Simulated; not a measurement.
# Se4Rb4Zn2, r2SCAN: a self-consistent calculation at fixed positions

Program: an electronic-structure code (development build), plane waves with its own PAW datasets. The cell is a known structure type with other elements put in, then strained and with its atoms displaced. It was generated, and needn't be a real material.

## Input

Lengths are in Å, energies in eV and positions fractional. Keys for the starting density, mixing and convergence are left out.

```yaml
crystal:
  lattice:
    - [-0.259131, 0.008415, 6.536238]
    - [7.1886, 0.021665, -0.29305]
    - [3.74386, 6.706669, -3.405862]
  atoms:
    - { symbol: Se, position: [0.906561, 0.302968, 0.809938] }
    - { symbol: Se, position: [0.108104, 0.704623, 0.19981] }
    - { symbol: Se, position: [0.595405, 0.080069, 0.213408] }
    - { symbol: Se, position: [0.428681, 0.887157, 0.82724] }
    - { symbol: Rb, position: [0.113084, 0.219684, 0.283828] }
    - { symbol: Rb, position: [0.847646, 0.814203, 0.707707] }
    - { symbol: Rb, position: [0.40914, 0.496045, 0.741053] }
    - { symbol: Rb, position: [0.645117, 0.505076, 0.30858] }
    - { symbol: Zn, position: [0.24499, 0.992616, 0.014729] }
    - { symbol: Zn, position: [0.734684, 0.006908, 0.016103] }
kpoints:
  mp_grid: { grid: [3, 3, 3], shift: [0.5, 0.0, 0.0] }
magnetization:
  spin_polarized: false
scf:
  occupations: { method: fermi_dirac }
  lower_state_search: "off"
hamiltonian:
  pseudopotentials: { kind: paw }
  xc: r2scan
basis:
  ecutwfc: 500
```

## Result

- Free energy: -41687.3813 eV per cell, -4168.7381 eV per atom (its zero depends on the PAW datasets)
- Energy extrapolated to zero smearing: -41687.3813 eV per cell
- Valence electrons: 124
- k-points at the start of the run: 14
- Spin: not polarised

Electrons near each atom are the smooth valence density's integral over a sphere (radii in Å: Se 1.40, Rb 1.40, Zn 1.40). The spheres may overlap, only waves up to 11 Å⁻¹ are summed, and the values aren't ionic charges.

| Atom | Electrons |
|---|---|
| Se 1 | 15.08 |
| Se 2 | 15.12 |
| Se 3 | 15.15 |
| Se 4 | 15.12 |
| Rb 5 | 7.48 |
| Rb 6 | 7.46 |
| Rb 7 | 7.47 |
| Rb 8 | 7.46 |
| Zn 9 | 11.29 |
| Zn 10 | 11.27 |

Long-wave Fourier components of the smooth valence density, as its integral over the cell times exp(-iG·r), in electrons:

| h k l | d, Å | Re | Im |
|---|---|---|---|
| 0 0 1 | 6.700 | 35.7 | -3.33 |
| 0 1 1 | 6.339 | 26.6 | -2.52 |
| 0 1 0 | 6.307 | 26.4 | 2.37 |
| 1 0 0 | 5.870 | -3.21 | 3.68 |
| 1 0 -1 | 5.856 | 1.73 | -0.78 |
| 1 -1 -1 | 5.029 | -3.22 | -1.49 |
| 1 1 0 | 4.642 | -0.27 | -2.55 |
| 1 -1 -2 | 4.026 | 27.5 | -0.57 |
| 1 -1 0 | 4.018 | -29.4 | 5.84 |
| 1 1 1 | 3.827 | 26.7 | -1.76 |
| 1 1 -1 | 3.805 | -28.3 | -3.21 |
| 0 1 2 | 3.802 | 25.6 | -4.66 |
| 0 1 -1 | 3.781 | 24.4 | 5.41 |
| 1 0 1 | 3.690 | -4.46 | -4.39 |

This state isn't known to be the ground state.
